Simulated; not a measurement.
# Pr2B2O2, r2SCAN: a self-consistent calculation at fixed positions

Program: an electronic-structure code (development build), plane waves with its own PAW datasets. The cell is a known structure type with other elements put in, at an estimated volume. It was generated, and needn't be a real material.

## Input

Lengths are in Å, energies in eV and positions fractional. Keys for the starting density, mixing and convergence are left out.

```yaml
crystal:
  lattice:
    - [3.981178, 0.0, 0.0]
    - [0.0, 3.981178, 0.0]
    - [0.0, 0.0, 5.681758]
  atoms:
    - { symbol: Pr, position: [0.5, 0.0, 0.7849] }
    - { symbol: Pr, position: [0.0, 0.5, 0.2151] }
    - { symbol: B, position: [0.0, 0.0, 0.5] }
    - { symbol: B, position: [0.5, 0.5, 0.5] }
    - { symbol: O, position: [0.0, 0.0, 0.0] }
    - { symbol: O, position: [0.5, 0.5, 0.0] }
kpoints:
  mp_grid: { grid: [5, 5, 3], shift: [0.5, 0.5, 0.5] }
magnetization:
  spin_polarized: false
scf:
  occupations: { method: fermi_dirac }
  lower_state_search: standard
hamiltonian:
  pseudopotentials: { kind: paw }
  xc: r2scan
basis:
  ecutwfc: 500
```

## Result

- Free energy: -15347.9779 eV per cell, -2557.9963 eV per atom (its zero depends on the PAW datasets)
- Energy extrapolated to zero smearing: -15347.8173 eV per cell
- Valence electrons: 44
- k-points at the start of the run: 12
- Spin: not polarised

Electrons near each atom are the smooth valence density's integral over a sphere (radii in Å: Pr 1.40, B 1.15, O 0.95). The spheres may overlap, only waves up to 11 Å⁻¹ are summed, and the values aren't ionic charges.

| Atom | Electrons |
|---|---|
| Pr 1 | 10.58 |
| Pr 2 | 10.58 |
| B 3 | 2.44 |
| B 4 | 2.44 |
| O 5 | 5.71 |
| O 6 | 5.71 |

Long-wave Fourier components of the smooth valence density, as its integral over the cell times exp(-iG·r), in electrons:

| h k l | d, Å | Re | Im |
|---|---|---|---|
| 0 0 1 | 5.682 | 10.5 | 0.00 |
| 0 1 1 | 3.260 | 0.00 | 12.1 |
| 0 1 -1 | 3.260 | 0.00 | -12.1 |
| 1 0 1 | 3.260 | 0.00 | -12.1 |
| 1 0 -1 | 3.260 | 0.00 | 12.1 |
| 0 0 2 | 2.841 | 1.91 | 0.00 |
| 1 1 0 | 2.815 | 0.92 | 0.00 |
| 1 -1 0 | 2.815 | 0.92 | 0.00 |
| 1 1 1 | 2.522 | 4.36 | 0.00 |
| 1 1 -1 | 2.522 | 4.36 | 0.00 |
| 1 -1 1 | 2.522 | 4.36 | 0.00 |
| 1 -1 -1 | 2.522 | 4.36 | 0.00 |
| 0 1 2 | 2.312 | 0.00 | 2.93 |
| 0 1 -2 | 2.312 | 0.00 | -2.93 |

This state isn't known to be the ground state.
